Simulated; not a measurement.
# Si8Li4Ca4, a composed functional: a self-consistent calculation at fixed positions

Program: an electronic-structure code (development build), plane waves with its own PAW datasets. The cell is a known structure type with other elements put in, at an estimated volume, with no exact symmetry. It was generated, and needn't be a real material.

## Input

Lengths are in Å, energies in eV and positions fractional. Keys for the starting density, mixing and convergence are left out.

```yaml
crystal:
  lattice:
    - [8.01397339, -0.04444283, 0.00229024]
    - [-0.02116344, 3.78057513, -0.00951058]
    - [0.0030675, -0.02675427, 10.7853378]
  atoms:
    - { symbol: Si, position: [0.225757, 0.240614, 0.432781] }
    - { symbol: Si, position: [0.271698, 0.747379, 0.931625] }
    - { symbol: Si, position: [0.728281, 0.242408, 0.063382] }
    - { symbol: Si, position: [0.770254, 0.739518, 0.562426] }
    - { symbol: Li, position: [0.994349, 0.259017, 0.616345] }
    - { symbol: Li, position: [0.512961, 0.744591, 0.110542] }
    - { symbol: Li, position: [0.492814, 0.240344, 0.884779] }
    - { symbol: Li, position: [0.007527, 0.757456, 0.388705] }
    - { symbol: Si, position: [0.662438, 0.243517, 0.669611] }
    - { symbol: Si, position: [0.835055, 0.725033, 0.170662] }
    - { symbol: Si, position: [0.164092, 0.262828, 0.828571] }
    - { symbol: Si, position: [0.333324, 0.748989, 0.326834] }
    - { symbol: Ca, position: [0.133592, 0.247459, 0.133444] }
    - { symbol: Ca, position: [0.366841, 0.744005, 0.643182] }
    - { symbol: Ca, position: [0.624969, 0.25542, 0.362626] }
    - { symbol: Ca, position: [0.859981, 0.748278, 0.864175] }
kpoints:
  mp_grid: { grid: [3, 5, 2], shift: [0.5, 0.5, 0.5] }
magnetization:
  spin_polarized: false
scf:
  occupations: { method: fermi_dirac }
  lower_state_search: "off"
hamiltonian:
  pseudopotentials: { kind: paw }
  xc: { exchange: { b88: 0.4, rpw86: 0.6 }, correlation: pbesol }
basis:
  ecutwfc: 420
```

## Result

- Free energy: -13335.2029 eV per cell, -833.4502 eV per atom (its zero depends on the PAW datasets)
- Energy extrapolated to zero smearing: -13335.1119 eV per cell
- Valence electrons: 84
- k-points at the start of the run: 15
- Spin: not polarised

Electrons near each atom are the smooth valence density's integral over a sphere (radii in Å: Si 1.40, Li 1.40, Ca 1.40). The spheres may overlap, only waves up to 11 Å⁻¹ are summed, and the values aren't ionic charges.

| Atom | Electrons |
|---|---|
| Si 1 | 3.40 |
| Si 2 | 3.43 |
| Si 3 | 3.42 |
| Si 4 | 3.40 |
| Li 5 | 2.77 |
| Li 6 | 2.80 |
| Li 7 | 2.80 |
| Li 8 | 2.80 |
| Si 9 | 3.40 |
| Si 10 | 3.40 |
| Si 11 | 3.43 |
| Si 12 | 3.40 |
| Ca 13 | 8.45 |
| Ca 14 | 8.45 |
| Ca 15 | 8.45 |
| Ca 16 | 8.45 |

Long-wave Fourier components of the smooth valence density, as its integral over the cell times exp(-iG·r), in electrons:

| h k l | d, Å | Re | Im |
|---|---|---|---|
| 0 0 1 | 10.785 | 0.52 | 0.42 |
| 1 0 0 | 8.014 | -0.62 | -0.04 |
| 1 0 1 | 6.434 | 8.39 | 0.05 |
| 1 0 -1 | 6.431 | 8.44 | 0.29 |
| 0 0 2 | 5.393 | -2.03 | 0.24 |
| 1 0 2 | 4.475 | -6.74 | 0.08 |
| 1 0 -2 | 4.473 | 8.23 | 1.09 |
| 2 0 0 | 4.007 | -5.60 | -0.49 |
| 0 1 0 | 3.780 | -0.74 | -0.02 |
| 2 0 1 | 3.757 | -16.7 | -0.62 |
| 2 0 -1 | 3.755 | 14.9 | 0.88 |
| 0 0 3 | 3.595 | 0.72 | -1.00 |
| 0 1 -1 | 3.573 | 10.7 | 0.20 |
| 0 1 1 | 3.562 | -10.3 | 0.01 |

This state isn't known to be the ground state.
